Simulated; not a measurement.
# Ge2Ru2Al2, r2SCAN: a self-consistent calculation at fixed positions

Program: an electronic-structure code (development build), plane waves with its own PAW datasets. The cell is a known structure type with other elements put in, at an estimated volume. It was generated, and needn't be a real material.

## Input

Lengths are in Å, energies in eV and positions fractional. Keys for the starting density, mixing and convergence are left out.

```yaml
crystal:
  lattice:
    - [4.279321, 0.0, 0.0]
    - [-2.139661, 3.706005, 0.0]
    - [0.0, 0.0, 5.380525]
  atoms:
    - { symbol: Ge, position: [0.3333, 0.6667, 0.75] }
    - { symbol: Ge, position: [0.6666, 0.3333, 0.25] }
    - { symbol: Ru, position: [0.3333, 0.6667, 0.25] }
    - { symbol: Ru, position: [0.6666, 0.3333, 0.75] }
    - { symbol: Al, position: [0.0, 0.0, 0.0] }
    - { symbol: Al, position: [0.0, 0.0, 0.5] }
kpoints:
  mp_grid: { grid: [5, 5, 4], shift: [0.0, 0.0, 0.5] }
magnetization:
  spin_polarized: false
scf:
  occupations: { method: fermi_dirac }
  lower_state_search: "off"
hamiltonian:
  pseudopotentials: { kind: paw }
  xc: r2scan
basis:
  ecutwfc: 500
```

## Result

- Free energy: -21468.1246 eV per cell, -3578.0208 eV per atom (its zero depends on the PAW datasets)
- Energy extrapolated to zero smearing: -21468.0573 eV per cell
- Valence electrons: 66
- k-points at the start of the run: 18
- Spin: not polarised

Electrons near each atom are the smooth valence density's integral over a sphere (radii in Å: Ge 1.40, Ru 1.40, Al 1.40). The spheres may overlap, only waves up to 11 Å⁻¹ are summed, and the values aren't ionic charges.

| Atom | Electrons |
|---|---|
| Ge 1 | 13.36 |
| Ge 2 | 13.36 |
| Ru 3 | 15.52 |
| Ru 4 | 15.52 |
| Al 5 | 2.22 |
| Al 6 | 2.22 |

Long-wave Fourier components of the smooth valence density, as its integral over the cell times exp(-iG·r), in electrons:

| h k l | d, Å | Re | Im |
|---|---|---|---|
| 0 1 0 | 3.706 | -20.2 | 0.00 |
| 1 0 0 | 3.706 | -20.3 | -0.01 |
| 1 -1 0 | 3.706 | -20.3 | -0.01 |
| 0 1 1 | 3.052 | 0.24 | 0.00 |
| 0 1 -1 | 3.052 | -0.24 | 0.00 |
| 1 -1 1 | 3.052 | 0.24 | 0.00 |
| 1 -1 -1 | 3.052 | -0.24 | 0.00 |
| 1 0 1 | 3.052 | -0.24 | 0.00 |
| 1 0 -1 | 3.052 | 0.24 | 0.00 |
| 0 0 2 | 2.690 | -35.1 | 0.00 |
| 0 1 2 | 2.177 | 14.2 | 0.00 |
| 0 1 -2 | 2.177 | 14.2 | 0.00 |
| 1 -1 2 | 2.177 | 14.2 | 0.00 |
| 1 -1 -2 | 2.177 | 14.2 | 0.00 |

This state isn't known to be the ground state.
